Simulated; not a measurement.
# ScSi2, a composed functional: a self-consistent calculation at fixed positions

Program: an electronic-structure code (development build), plane waves with its own PAW datasets. The cell is strained, with displaced atoms. It was generated, and needn't be a real material.

## Input

Lengths are in Å, energies in eV and positions fractional. Keys for the starting density, mixing and convergence are left out.

```yaml
crystal:
  lattice:
    - [3.6207, -0.021522, -0.017131]
    - [-1.828988, 3.188651, 0.031219]
    - [-0.018146, 0.027708, 3.862486]
  atoms:
    - { symbol: Sc, position: [0.004161, 0.009258, 0.009238] }
    - { symbol: Si, position: [0.326089, 0.657485, 0.491618] }
    - { symbol: Si, position: [0.663279, 0.318917, 0.498748] }
kpoints:
  mp_grid: { grid: [4, 4, 3], shift: [0, 0, 0] }
magnetization:
  spin_polarized: false
scf:
  occupations: { method: gaussian, width: 0.0254 }
hamiltonian:
  pseudopotentials: { kind: paw }
  xc: { preset: r2scan0, exx: 0.181 }
basis:
  ecutwfc: 500
```

## Result

The hybrid ran on the mesh above. Its free energy and density were then corrected to a 6×6×5 mesh, by adding the change that an r2SCAN run showed between the two meshes.

- Free energy: -3418.0762 eV per cell, -1139.3587 eV per atom (its zero depends on the PAW datasets)
- Valence electrons: 19
- k-points at the start of the run: 26
- Spin: not polarised

Electrons near each atom are the smooth valence density's integral over a sphere (radii in Å: Sc 1.40, Si 1.40). The spheres may overlap, only waves up to 11 Å⁻¹ are summed, and the values aren't ionic charges.

| Atom | Electrons |
|---|---|
| Sc 1 | 9.68 |
| Si 2 | 4.33 |
| Si 3 | 4.33 |

Long-wave Fourier components of the smooth valence density, as its integral over the cell times exp(-iG·r), in electrons:

| h k l | d, Å | Re | Im |
|---|---|---|---|
| 0 0 1 | 3.862 | 3.77 | -0.57 |
| 0 1 0 | 3.178 | 5.35 | -0.50 |
| 1 -1 0 | 3.162 | 5.21 | 0.28 |
| 1 0 0 | 3.130 | 5.29 | -0.22 |
| 0 1 1 | 2.471 | 5.71 | -0.55 |
| 1 -1 -1 | 2.465 | 5.72 | 0.44 |
| 0 1 -1 | 2.437 | 5.56 | 0.02 |
| 1 0 -1 | 2.433 | 5.62 | 0.17 |
| 1 0 1 | 2.430 | 5.54 | -0.40 |
| 1 -1 1 | 2.428 | 5.65 | -0.14 |
| 0 0 2 | 1.931 | 3.80 | -0.42 |
| 1 -2 0 | 1.838 | 3.36 | 0.34 |
| 1 1 0 | 1.819 | 3.21 | -0.33 |
| 2 -1 0 | 1.810 | 3.18 | 0.02 |

This state isn't known to be the ground state.
